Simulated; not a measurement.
# O10Sr2CsTa3, PBE: a self-consistent calculation at fixed positions

Program: an electronic-structure code (development build), plane waves with its own PAW datasets. The cell is strained, with displaced atoms. It was generated, and needn't be a real material.

## Input

Lengths are in Å, energies in eV and positions fractional. Keys for the starting density, mixing and convergence are left out.

```yaml
crystal:
  lattice:
    - [3.87045089, 0.0012644, 0.00316775]
    - [0.0012644, 3.88291588, -0.00294649]
    - [0.01262218, -0.01174055, 15.45581637]
  atoms:
    - { symbol: O, position: [0.01156996, 0.47083254, 0.2544617] }
    - { symbol: O, position: [0.51752883, 0.01355169, 0.26391771] }
    - { symbol: O, position: [0.01627544, 0.49210232, 0.74787638] }
    - { symbol: O, position: [0.49532385, 0.00925845, 0.74600949] }
    - { symbol: Sr, position: [0.49529861, 0.4583205, 0.1431968] }
    - { symbol: Sr, position: [0.49050722, 0.50454076, 0.86227238] }
    - { symbol: O, position: [0.00743914, 0.98474809, 0.40064148] }
    - { symbol: O, position: [0.99855084, 0.97765793, 0.59845318] }
    - { symbol: Cs, position: [0.50357165, 0.50478517, 0.50201281] }
    - { symbol: Ta, position: [0.00155825, 0.02091151, 0.278288] }
    - { symbol: Ta, position: [0.96777261, 0.03663417, 0.71909614] }
    - { symbol: O, position: [0.00569081, 0.99754733, 0.12647095] }
    - { symbol: O, position: [0.01116899, 0.00474381, 0.87706776] }
    - { symbol: O, position: [0.02502353, 0.49499329, 0.00459822] }
    - { symbol: O, position: [0.48804535, 0.98977878, 0.00155287] }
    - { symbol: Ta, position: [0.96280521, 0.01060878, 0.00336007] }
kpoints:
  mp_grid: { grid: [5, 5, 2], shift: [0.5, 0.5, 0.0] }
magnetization:
  spin_polarized: false
scf:
  occupations: { method: fermi_dirac }
  lower_state_search: "off"
hamiltonian:
  pseudopotentials: { kind: paw }
  xc: pbe
basis:
  ecutwfc: 420
```

## Result

- Free energy: -48250.3600 eV per cell, -3015.6475 eV per atom (its zero depends on the PAW datasets)
- Energy extrapolated to zero smearing: -48250.3599 eV per cell
- Valence electrons: 128
- k-points at the start of the run: 26
- Spin: not polarised

Electrons near each atom are the smooth valence density's integral over a sphere (radii in Å: O 0.95, Sr 1.40, Cs 1.40, Ta 1.40). The spheres may overlap, only waves up to 11 Å⁻¹ are summed, and the values aren't ionic charges.

| Atom | Electrons |
|---|---|
| O 1 | 5.89 |
| O 2 | 5.85 |
| O 3 | 5.84 |
| O 4 | 5.83 |
| Sr 5 | 8.10 |
| Sr 6 | 8.07 |
| O 7 | 5.62 |
| O 8 | 5.64 |
| Cs 9 | 6.70 |
| Ta 10 | 12.26 |
| Ta 11 | 12.07 |
| O 12 | 5.78 |
| O 13 | 5.73 |
| O 14 | 5.85 |
| O 15 | 5.88 |
| Ta 16 | 12.45 |

Long-wave Fourier components of the smooth valence density, as the integral over the cell of the density times exp(-iG·r), in electrons:

| h k l | d, Å | Re | Im |
|---|---|---|---|
| 0 0 1 | 15.456 | 21.2 | -0.73 |
| 0 0 2 | 7.728 | -13.4 | -0.38 |
| 0 0 3 | 5.152 | 10.2 | -0.02 |
| 0 1 0 | 3.883 | 28.6 | -5.43 |
| 1 0 0 | 3.870 | 28.2 | 0.63 |
| 0 0 4 | 3.864 | 25.3 | -1.74 |
| 0 1 -1 | 3.767 | 2.12 | -1.28 |
| 0 1 1 | 3.764 | -0.64 | -2.29 |
| 1 0 1 | 3.756 | 0.33 | -0.84 |
| 1 0 -1 | 3.753 | 1.72 | 0.25 |
| 0 1 -2 | 3.472 | -3.50 | 4.74 |
| 0 1 2 | 3.467 | -6.13 | 4.88 |
| 1 0 2 | 3.463 | -4.01 | -1.24 |
| 1 0 -2 | 3.458 | -6.22 | 0.92 |

This state isn't known to be the ground state.
